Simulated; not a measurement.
# La6Sb2O6, PBE: a self-consistent calculation at fixed positions

Program: an electronic-structure code (development build), plane waves with its own PAW datasets. The cell matches entry 4102587 of the Crystallography Open Database, at 1.031 times its volume per atom.

## Input

Lengths are in Å, energies in eV and positions fractional. Keys for the starting density, mixing and convergence are left out.

```yaml
crystal:
  lattice:
    - [0.0, 4.146649, 0.0]
    - [6.998291, -2.073325, 0.0]
    - [-1.03941, 2.073325, -10.952103]
  atoms:
    - { symbol: La, position: [0.61891, 0.79292, 0.5551] }
    - { symbol: La, position: [0.38109, 0.20708, 0.4449] }
    - { symbol: La, position: [0.62741, 0.35633, 0.10151] }
    - { symbol: La, position: [0.37259, 0.64367, 0.89849] }
    - { symbol: La, position: [0.15413, 0.10214, 0.79388] }
    - { symbol: La, position: [0.84587, 0.89786, 0.20612] }
    - { symbol: Sb, position: [0.12196, 0.56169, 0.31777] }
    - { symbol: Sb, position: [0.87804, 0.43831, 0.68223] }
    - { symbol: O, position: [0.1891, 0.9672, 0.589] }
    - { symbol: O, position: [0.8109, 0.0328, 0.411] }
    - { symbol: O, position: [0.4367, 0.0751, 0.2017] }
    - { symbol: O, position: [0.5633, 0.9249, 0.7983] }
    - { symbol: O, position: [0.1614, 0.3105, 0.9877] }
    - { symbol: O, position: [0.8386, 0.6895, 0.0123] }
kpoints:
  mp_grid: { grid: [5, 3, 2], shift: [0.5, 0.0, 0.5] }
magnetization:
  spin_polarized: false
scf:
  occupations: { method: fermi_dirac }
  lower_state_search: "off"
hamiltonian:
  pseudopotentials: { kind: paw }
  xc: pbe
basis:
  ecutwfc: 420
```

## Result

- Free energy: -53898.8699 eV per cell, -3849.9193 eV per atom (its zero depends on the PAW datasets)
- Energy extrapolated to zero smearing: -53898.8689 eV per cell
- Valence electrons: 132
- k-points at the start of the run: 15
- Spin: not polarised

Electrons near each atom are the smooth valence density's integral over a sphere (radii in Å: La 1.40, Sb 1.40, O 0.95). The spheres may overlap, only waves up to 11 Å⁻¹ are summed, and the values aren't ionic charges.

| Atom | Electrons |
|---|---|
| La 1 | 8.18 |
| La 2 | 8.18 |
| La 3 | 8.24 |
| La 4 | 8.24 |
| La 5 | 8.24 |
| La 6 | 8.24 |
| Sb 7 | 13.20 |
| Sb 8 | 13.20 |
| O 9 | 5.69 |
| O 10 | 5.69 |
| O 11 | 5.65 |
| O 12 | 5.65 |
| O 13 | 5.64 |
| O 14 | 5.64 |

Long-wave Fourier components of the smooth valence density, as its integral over the cell times exp(-iG·r), in electrons:

| h k l | d, Å | Re | Im |
|---|---|---|---|
| 0 0 1 | 10.952 | -3.95 | 0.00 |
| 0 1 -1 | 6.147 | -9.61 | 0.00 |
| 0 1 1 | 5.642 | -9.14 | 0.00 |
| 0 0 2 | 5.476 | -6.92 | 0.00 |
| 0 1 -2 | 4.518 | 1.85 | 0.00 |
| 0 1 2 | 4.120 | -5.00 | 0.00 |
| 1 0 0 | 3.929 | 5.48 | 0.00 |
| 1 -1 1 | 3.929 | 5.48 | 0.00 |
| 1 0 1 | 3.892 | -4.16 | 0.00 |
| 1 -1 0 | 3.892 | -4.16 | 0.00 |
| 0 0 3 | 3.651 | 5.83 | 0.00 |
| 1 0 -1 | 3.531 | -3.06 | 0.00 |
| 1 -1 2 | 3.531 | -3.06 | 0.00 |
| 0 2 0 | 3.483 | 13.9 | 0.00 |

This state isn't known to be the ground state.
